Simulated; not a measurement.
# Se3Ta, a composed functional: a self-consistent calculation at fixed positions

Program: an electronic-structure code (development build), plane waves with its own PAW datasets. The cell is a known structure type with other elements put in, at an estimated volume. It was generated, and needn't be a real material.

## Input

Lengths are in Å, energies in eV and positions fractional. Keys for the starting density, mixing and convergence are left out.

```yaml
crystal:
  lattice:
    - [4.497727, 0.0, 0.0]
    - [0.0, 4.497727, 0.0]
    - [0.0, 0.0, 4.497727]
  atoms:
    - { symbol: Se, position: [0.0, 0.5, 0.5] }
    - { symbol: Se, position: [0.5, 0.0, 0.5] }
    - { symbol: Se, position: [0.5, 0.5, 0.0] }
    - { symbol: Ta, position: [0.0, 0.0, 0.0] }
kpoints:
  mp_grid: { grid: [4, 4, 4], shift: [0.5, 0.5, 0.5] }
magnetization:
  spin_polarized: false
scf:
  occupations: { method: fermi_dirac }
  lower_state_search: "off"
hamiltonian:
  pseudopotentials: { kind: paw }
  xc: { exchange: rpw86, correlation: none }
basis:
  ecutwfc: 420
```

## Result

- Free energy: -26252.8540 eV per cell, -6563.2135 eV per atom (its zero depends on the PAW datasets)
- Energy extrapolated to zero smearing: -26252.7638 eV per cell
- Valence electrons: 61
- k-points at the start of the run: 4
- Spin: not polarised

Electrons near each atom are the smooth valence density's integral over a sphere (radii in Å: Se 1.40, Ta 1.40). The spheres may overlap, only waves up to 11 Å⁻¹ are summed, and the values aren't ionic charges.

| Atom | Electrons |
|---|---|
| Se 1 | 14.86 |
| Se 2 | 14.86 |
| Se 3 | 14.86 |
| Ta 4 | 10.69 |

Long-wave Fourier components of the smooth valence density, as its integral over the cell times exp(-iG·r), in electrons:

| h k l | d, Å | Re | Im |
|---|---|---|---|
| 0 0 1 | 4.498 | -4.12 | 0.00 |
| 0 1 0 | 4.498 | -4.12 | 0.00 |
| 1 0 0 | 4.498 | -4.12 | 0.00 |
| 0 1 1 | 3.180 | -4.41 | 0.00 |
| 0 1 -1 | 3.180 | -4.41 | 0.00 |
| 1 0 1 | 3.180 | -4.41 | 0.00 |
| 1 0 -1 | 3.180 | -4.41 | 0.00 |
| 1 1 0 | 3.180 | -4.41 | 0.00 |
| 1 -1 0 | 3.180 | -4.41 | 0.00 |
| 1 1 1 | 2.597 | 34.8 | 0.00 |
| 1 1 -1 | 2.597 | 34.8 | 0.00 |
| 1 -1 1 | 2.597 | 34.8 | 0.00 |
| 1 -1 -1 | 2.597 | 34.8 | 0.00 |
| 0 0 2 | 2.249 | 30.4 | 0.00 |

This state isn't known to be the ground state.
